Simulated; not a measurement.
# Ni9Y3, a composed functional: a self-consistent calculation at fixed positions

Program: an electronic-structure code (development build), plane waves with its own PAW datasets. The cell matches entry 2310248 of the Crystallography Open Database, at 1.030 times its volume per atom.

## Input

Lengths are in Å, energies in eV and positions fractional. Keys for the starting density, mixing and convergence are left out.

```yaml
crystal:
  lattice:
    - [2.51370794, 1.45129404, 8.23073593]
    - [-2.51370794, 1.45129404, 8.23073593]
    - [0.0, -2.90257799, 8.23073593]
  atoms:
    - { symbol: Ni, position: [0.5835, 0.0778, 0.5835] }
    - { symbol: Ni, position: [0.5835, 0.5835, 0.0778] }
    - { symbol: Ni, position: [0.0778, 0.5835, 0.5835] }
    - { symbol: Ni, position: [0.4165, 0.9222, 0.4165] }
    - { symbol: Ni, position: [0.9222, 0.4165, 0.4165] }
    - { symbol: Ni, position: [0.4165, 0.4165, 0.9222] }
    - { symbol: Ni, position: [0.3336, 0.3336, 0.3336] }
    - { symbol: Ni, position: [0.6664, 0.6664, 0.6664] }
    - { symbol: "Y", position: [0.0, 0.0, 0.0] }
    - { symbol: Ni, position: [0.5, 0.5, 0.5] }
    - { symbol: "Y", position: [0.1386, 0.1386, 0.1386] }
    - { symbol: "Y", position: [0.8614, 0.8614, 0.8614] }
kpoints:
  mp_grid: { grid: [4, 4, 4], shift: [0.0, 0.0, 0.0] }
magnetization:
  spin_polarized: false
scf:
  occupations: { method: fermi_dirac }
  lower_state_search: "off"
hamiltonian:
  pseudopotentials: { kind: paw }
  xc: { exchange: r2scan, correlation: pbesol }
basis:
  ecutwfc: 500
```

## Result

- Free energy: -64250.9468 eV per cell, -5354.2456 eV per atom (its zero depends on the PAW datasets)
- Energy extrapolated to zero smearing: -64250.7633 eV per cell
- Valence electrons: 195
- k-points at the start of the run: 13
- Spin: not polarised

Electrons near each atom are the smooth valence density's integral over a sphere (radii in Å: Ni 1.38, Y 1.40). The spheres may overlap, only waves up to 11 Å⁻¹ are summed, and the values aren't ionic charges.

| Atom | Electrons |
|---|---|
| Ni 1 | 17.83 |
| Ni 2 | 17.83 |
| Ni 3 | 17.83 |
| Ni 4 | 17.83 |
| Ni 5 | 17.83 |
| Ni 6 | 17.83 |
| Ni 7 | 17.74 |
| Ni 8 | 17.74 |
| Y 9 | 8.82 |
| Ni 10 | 17.78 |
| Y 11 | 8.96 |
| Y 12 | 8.96 |

Long-wave Fourier components of the smooth valence density, as its integral over the cell times exp(-iG·r), in electrons:

| h k l | d, Å | Re | Im |
|---|---|---|---|
| 1 1 1 | 8.231 | 13.6 | 0.00 |
| 0 0 1 | 4.288 | -41.0 | 0.00 |
| 0 1 0 | 4.288 | -41.0 | 0.00 |
| 1 0 0 | 4.288 | -41.0 | 0.00 |
| 2 2 2 | 4.115 | -32.0 | 0.00 |
| 1 1 0 | 4.106 | -12.5 | 0.00 |
| 0 1 1 | 4.106 | -12.5 | 0.00 |
| 1 0 1 | 4.106 | -12.5 | 0.00 |
| 1 1 2 | 3.558 | 9.16 | 0.00 |
| 1 2 1 | 3.558 | 9.16 | 0.00 |
| 2 1 1 | 3.558 | 9.16 | 0.00 |
| 1 2 2 | 3.266 | -3.45 | 0.00 |
| 2 1 2 | 3.266 | -3.45 | 0.00 |
| 2 2 1 | 3.266 | -3.45 | 0.00 |

This state isn't known to be the ground state.
